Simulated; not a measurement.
# LiBC4N4, BLYP: a self-consistent calculation at fixed positions

Program: an electronic-structure code (development build), plane waves with its own PAW datasets. The cell is a slab in vacuum. It was generated, and needn't be a real material.

## Input

Lengths are in Å, energies in eV and positions fractional. Keys for the starting density, mixing and convergence are left out.

```yaml
crystal:
  lattice:
    - [5.619253, 0.0, 0.0]
    - [0.405685, 5.496506, 0.0]
    - [0.0, 0.0, 21.25211719]
  atoms:
    - { symbol: Li, position: [0.468735, 0.490103, 0.60003985] }
    - { symbol: B, position: [0.98232, 0.984585, 0.47371177] }
    - { symbol: C, position: [0.82058, 0.166809, 0.51507647] }
    - { symbol: C, position: [0.160244, 0.169313, 0.43099156] }
    - { symbol: C, position: [0.151794, 0.829125, 0.51577074] }
    - { symbol: C, position: [0.820764, 0.835795, 0.43171592] }
    - { symbol: "N", position: [0.686384, 0.284658, 0.54587744] }
    - { symbol: "N", position: [0.287384, 0.293335, 0.39996015] }
    - { symbol: "N", position: [0.272856, 0.710033, 0.54710452] }
    - { symbol: "N", position: [0.706145, 0.71825, 0.40124741] }
kpoints:
  mp_grid: { grid: [3, 4, 1], shift: [0.0, 0.5, 0.0] }
magnetization:
  spin_polarized: false
scf:
  occupations: { method: methfessel_paxton, width: 0.0125 }
  lower_state_search: "off"
hamiltonian:
  pseudopotentials: { kind: paw }
  xc: blyp
efield:
  axis: 3
  dipole_correction: true
  amplitude: 0.196
basis:
  ecutwfc: 420
```

## Result

- Free energy: -2909.4387 eV per cell, -290.9439 eV per atom (its zero depends on the PAW datasets)
- Energy extrapolated to zero smearing: -2909.4387 eV per cell
- Valence electrons: 42
- k-points at the start of the run: 6
- Spin: not polarised

Electrons near each atom are the smooth valence density's integral over a sphere (radii in Å: Li 1.40, B 1.15, C 1.06, N 1.02). The spheres may overlap, only waves up to 11 Å⁻¹ are summed, and the values aren't ionic charges.

| Atom | Electrons |
|---|---|
| Li 1 | 2.92 |
| B 2 | 3.93 |
| C 3 | 4.72 |
| C 4 | 4.43 |
| C 5 | 4.90 |
| C 6 | 4.85 |
| N 7 | 5.32 |
| N 8 | 5.05 |
| N 9 | 5.41 |
| N 10 | 5.23 |

Long-wave Fourier components of the smooth valence density, as its integral over the cell times exp(-iG·r), in electrons:

| h k l | d, Å | Re | Im |
|---|---|---|---|
| 0 0 1 | 21.252 | -37.9 | -4.56 |
| 0 0 2 | 10.626 | 27.1 | 6.72 |
| 0 0 3 | 7.084 | -13.5 | -5.29 |
| 1 0 0 | 5.604 | 1.79 | -0.05 |
| 0 1 0 | 5.497 | 2.22 | 0.12 |
| 1 0 1 | 5.419 | -1.94 | -1.98 |
| 1 0 -1 | 5.419 | -2.75 | 1.87 |
| 0 1 1 | 5.321 | -2.67 | -2.15 |
| 0 1 -1 | 5.321 | -2.79 | 1.86 |
| 0 0 4 | 5.313 | 1.28 | 0.85 |
| 1 0 2 | 4.957 | 2.99 | 3.86 |
| 1 0 -2 | 4.957 | 4.45 | -3.21 |
| 0 1 2 | 4.882 | 3.84 | 3.84 |
| 0 1 -2 | 4.882 | 4.09 | -3.45 |

This state isn't known to be the ground state.
